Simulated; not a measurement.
# Sr2S2Cu2F2, a composed functional: a self-consistent calculation at fixed positions

Program: an electronic-structure code (development build), plane waves with its own PAW datasets. The cell matches entry 1528746 of the Crystallography Open Database, at 1.013 times its volume per atom.

## Input

Lengths are in Å, energies in eV and positions fractional. Keys for the starting density, mixing and convergence are left out.

```yaml
crystal:
  lattice:
    - [3.972898, 0.0, 0.0]
    - [0.0, 3.972898, 0.0]
    - [0.0, 0.0, 8.695988]
  atoms:
    - { symbol: Sr, position: [0.25, 0.25, 0.1677] }
    - { symbol: Sr, position: [0.75, 0.75, 0.8323] }
    - { symbol: S, position: [0.25, 0.25, 0.6648] }
    - { symbol: S, position: [0.75, 0.75, 0.3352] }
    - { symbol: Cu, position: [0.25, 0.75, 0.0] }
    - { symbol: Cu, position: [0.75, 0.25, 0.0] }
    - { symbol: F, position: [0.25, 0.75, 0.5] }
    - { symbol: F, position: [0.75, 0.25, 0.5] }
kpoints:
  mp_grid: { grid: [5, 5, 2], shift: [0.0, 0.0, 0.0] }
magnetization:
  spin_polarized: false
scf:
  occupations: { method: methfessel_paxton, width: 0.016 }
  lower_state_search: "off"
hamiltonian:
  pseudopotentials: { kind: paw }
  xc: { exchange: r2scan, correlation: pbe }
basis:
  ecutwfc: 500
```

## Result

- Free energy: -23792.1585 eV per cell, -2974.0198 eV per atom (its zero depends on the PAW datasets)
- Energy extrapolated to zero smearing: -23792.1584 eV per cell
- Valence electrons: 84
- k-points at the start of the run: 12
- Spin: not polarised

Electrons near each atom are the smooth valence density's integral over a sphere (radii in Å: Sr 1.40, S 1.32, Cu 1.40, F 0.96). The spheres may overlap, only waves up to 11 Å⁻¹ are summed, and the values aren't ionic charges.

| Atom | Electrons |
|---|---|
| Sr 1 | 8.39 |
| Sr 2 | 8.39 |
| S 3 | 4.93 |
| S 4 | 4.93 |
| Cu 5 | 18.74 |
| Cu 6 | 18.74 |
| F 7 | 6.59 |
| F 8 | 6.59 |

Long-wave Fourier components of the smooth valence density, as its integral over the cell times exp(-iG·r), in electrons:

| h k l | d, Å | Re | Im |
|---|---|---|---|
| 0 0 1 | 8.696 | 26.1 | 0.00 |
| 0 0 2 | 4.348 | 35.0 | 0.00 |
| 0 1 1 | 3.614 | -3.91 | 0.00 |
| 0 1 -1 | 3.614 | 3.91 | 0.00 |
| 1 0 1 | 3.614 | -3.91 | 0.00 |
| 1 0 -1 | 3.614 | 3.91 | 0.00 |
| 0 1 2 | 2.933 | -11.9 | 0.00 |
| 0 1 -2 | 2.933 | 11.9 | 0.00 |
| 1 0 2 | 2.933 | -11.9 | 0.00 |
| 1 0 -2 | 2.933 | 11.9 | 0.00 |
| 0 0 3 | 2.899 | 13.9 | 0.00 |
| 1 1 0 | 2.809 | 26.0 | 0.00 |
| 1 -1 0 | 2.809 | -26.0 | 0.00 |
| 1 1 1 | 2.673 | 15.3 | 0.00 |

This state isn't known to be the ground state.
